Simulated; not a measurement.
# Nb4Pt4Si4, r2SCAN: a self-consistent calculation at fixed positions

Program: an electronic-structure code (development build), plane waves with its own PAW datasets. The cell is a slab in vacuum. It was generated, and needn't be a real material.

## Input

Lengths are in Å, energies in eV and positions fractional. Keys for the starting density, mixing and convergence are left out.

```yaml
crystal:
  lattice:
    - [7.568709, 0.0, 0.0]
    - [1.875122, -8.224371, 0.0]
    - [0.0, 0.0, 19.47735588]
  atoms:
    - { symbol: Nb, position: [0.11958, 0.947737, 0.52854049] }
    - { symbol: Nb, position: [0.554725, 0.353976, 0.44754135] }
    - { symbol: Nb, position: [0.548708, 0.733142, 0.47796264] }
    - { symbol: Nb, position: [0.198838, 0.302134, 0.54942464] }
    - { symbol: Pt, position: [0.900596, 0.47223, 0.45170151] }
    - { symbol: Pt, position: [0.73612, 0.003261, 0.48809137] }
    - { symbol: Pt, position: [0.37087, 0.077562, 0.43640421] }
    - { symbol: Pt, position: [0.213877, 0.616881, 0.46747413] }
    - { symbol: Si, position: [0.422846, 0.523778, 0.5635958] }
    - { symbol: Si, position: [0.454954, 0.011012, 0.55550363] }
    - { symbol: Si, position: [0.881064, 0.234543, 0.52276862] }
    - { symbol: Si, position: [0.905111, 0.734643, 0.51751303] }
kpoints:
  mp_grid: { grid: [3, 3, 1], shift: [0.5, 0.0, 0.0] }
magnetization:
  spin_polarized: false
scf:
  occupations: { method: methfessel_paxton, width: 0.0674 }
  lower_state_search: "off"
hamiltonian:
  pseudopotentials: { kind: paw }
  xc: r2scan
efield:
  axis: 3
  dipole_correction: true
  amplitude: 0.231
basis:
  ecutwfc: 500
```

## Result

- Free energy: -70947.0934 eV per cell, -5912.2578 eV per atom (its zero depends on the PAW datasets)
- Energy extrapolated to zero smearing: -70947.0931 eV per cell
- Valence electrons: 140
- k-points at the start of the run: 5
- Spin: not polarised

Electrons near each atom are the smooth valence density's integral over a sphere (radii in Å: Nb 1.40, Pt 1.40, Si 1.40). The spheres may overlap, only waves up to 11 Å⁻¹ are summed, and the values aren't ionic charges.

| Atom | Electrons |
|---|---|
| Nb 1 | 11.02 |
| Nb 2 | 10.93 |
| Nb 3 | 10.98 |
| Nb 4 | 10.97 |
| Pt 5 | 16.86 |
| Pt 6 | 17.03 |
| Pt 7 | 16.86 |
| Pt 8 | 16.93 |
| Si 9 | 3.15 |
| Si 10 | 3.32 |
| Si 11 | 3.33 |
| Si 12 | 3.37 |

Long-wave Fourier components of the smooth valence density, as the integral over the cell of the density times exp(-iG·r), in electrons:

| h k l | d, Å | Re | Im |
|---|---|---|---|
| 0 0 1 | 19.477 | -133 | -13.2 |
| 0 0 2 | 9.739 | 113 | 24.4 |
| 0 1 0 | 8.224 | 1.61 | -4.48 |
| 0 1 1 | 7.577 | -2.15 | 6.61 |
| 0 1 -1 | 7.577 | -1.53 | -0.38 |
| 1 0 0 | 7.379 | -6.27 | -11.6 |
| 1 0 1 | 6.901 | 8.02 | 15.6 |
| 1 0 -1 | 6.901 | 2.43 | 4.76 |
| 0 0 3 | 6.492 | -85.2 | -31.9 |
| 0 1 2 | 6.284 | 2.70 | -6.30 |
| 0 1 -2 | 6.284 | 2.27 | 7.45 |
| 1 1 0 | 6.223 | -13.2 | 4.77 |
| 1 1 1 | 5.928 | 11.4 | -1.39 |
| 1 1 -1 | 5.928 | 12.0 | -8.88 |

This state isn't known to be the ground state.
